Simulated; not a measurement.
# Ti2Mg2Cl8, r2SCAN: a self-consistent calculation at fixed positions

Program: an electronic-structure code (development build), plane waves with its own PAW datasets. The cell is a known structure type with other elements put in, at an estimated volume. It was generated, and needn't be a real material.

## Input

Lengths are in Å, energies in eV and positions fractional. Keys for the starting density, mixing and convergence are left out.

```yaml
crystal:
  lattice:
    - [4.614089, 0.0, 0.0]
    - [2.307045, -8.110754, 0.0]
    - [0.0, 0.0, -6.510736]
  atoms:
    - { symbol: Ti, position: [0.85167, 0.29666, 0.4627] }
    - { symbol: Ti, position: [0.14833, 0.70334, 0.9627] }
    - { symbol: Mg, position: [0.41436, 0.17128, 0.0] }
    - { symbol: Mg, position: [0.58564, 0.82872, 0.5] }
    - { symbol: Cl, position: [0.30405, 0.3919, 0.195] }
    - { symbol: Cl, position: [0.69595, 0.6081, 0.695] }
    - { symbol: Cl, position: [0.33456, 0.33088, 0.7332] }
    - { symbol: Cl, position: [0.66544, 0.66912, 0.2332] }
    - { symbol: Cl, position: [0.47498, 0.05004, 0.31] }
    - { symbol: Cl, position: [0.52502, 0.94996, 0.81] }
    - { symbol: Cl, position: [0.9213, 0.1574, 0.0083] }
    - { symbol: Cl, position: [0.0787, 0.8426, 0.5083] }
kpoints:
  mp_grid: { grid: [4, 3, 3], shift: [0.0, 0.0, 0.0] }
magnetization:
  spin_polarized: false
scf:
  occupations: { method: fermi_dirac }
  lower_state_search: "off"
hamiltonian:
  pseudopotentials: { kind: paw }
  xc: r2scan
basis:
  ecutwfc: 500
```

## Result

- Free energy: -17542.6481 eV per cell, -1461.8873 eV per atom (its zero depends on the PAW datasets)
- Energy extrapolated to zero smearing: -17542.3765 eV per cell
- Valence electrons: 100
- k-points at the start of the run: 14
- Spin: not polarised

Electrons near each atom are the smooth valence density's integral over a sphere (radii in Å: Ti 1.40, Mg 1.40, Cl 1.28). The spheres may overlap, only waves up to 11 Å⁻¹ are summed, and the values aren't ionic charges.

| Atom | Electrons |
|---|---|
| Ti 1 | 10.22 |
| Ti 2 | 10.22 |
| Mg 3 | 10.11 |
| Mg 4 | 10.11 |
| Cl 5 | 6.32 |
| Cl 6 | 6.32 |
| Cl 7 | 6.32 |
| Cl 8 | 6.32 |
| Cl 9 | 6.43 |
| Cl 10 | 6.43 |
| Cl 11 | 6.36 |
| Cl 12 | 6.36 |

Long-wave Fourier components of the smooth valence density, as its integral over the cell times exp(-iG·r), in electrons:

| h k l | d, Å | Re | Im |
|---|---|---|---|
| 0 1 0 | 8.111 | 5.59 | 0.00 |
| 0 1 1 | 5.077 | -4.81 | -6.66 |
| 0 1 -1 | 5.077 | 4.81 | -6.66 |
| 1 0 0 | 4.438 | -13.1 | 0.00 |
| 1 1 0 | 4.438 | -13.1 | 0.00 |
| 0 2 0 | 4.055 | -22.2 | 0.00 |
| 1 0 1 | 3.667 | 1.72 | -17.9 |
| 1 0 -1 | 3.667 | -1.72 | -17.9 |
| 1 1 1 | 3.667 | -1.72 | 17.9 |
| 1 1 -1 | 3.667 | 1.72 | 17.9 |
| 1 2 0 | 3.510 | -5.52 | 0.00 |
| 1 -1 0 | 3.510 | -5.52 | 0.00 |
| 0 2 1 | 3.442 | -2.36 | -25.0 |
| 0 2 -1 | 3.442 | 2.36 | -25.0 |

This state isn't known to be the ground state.
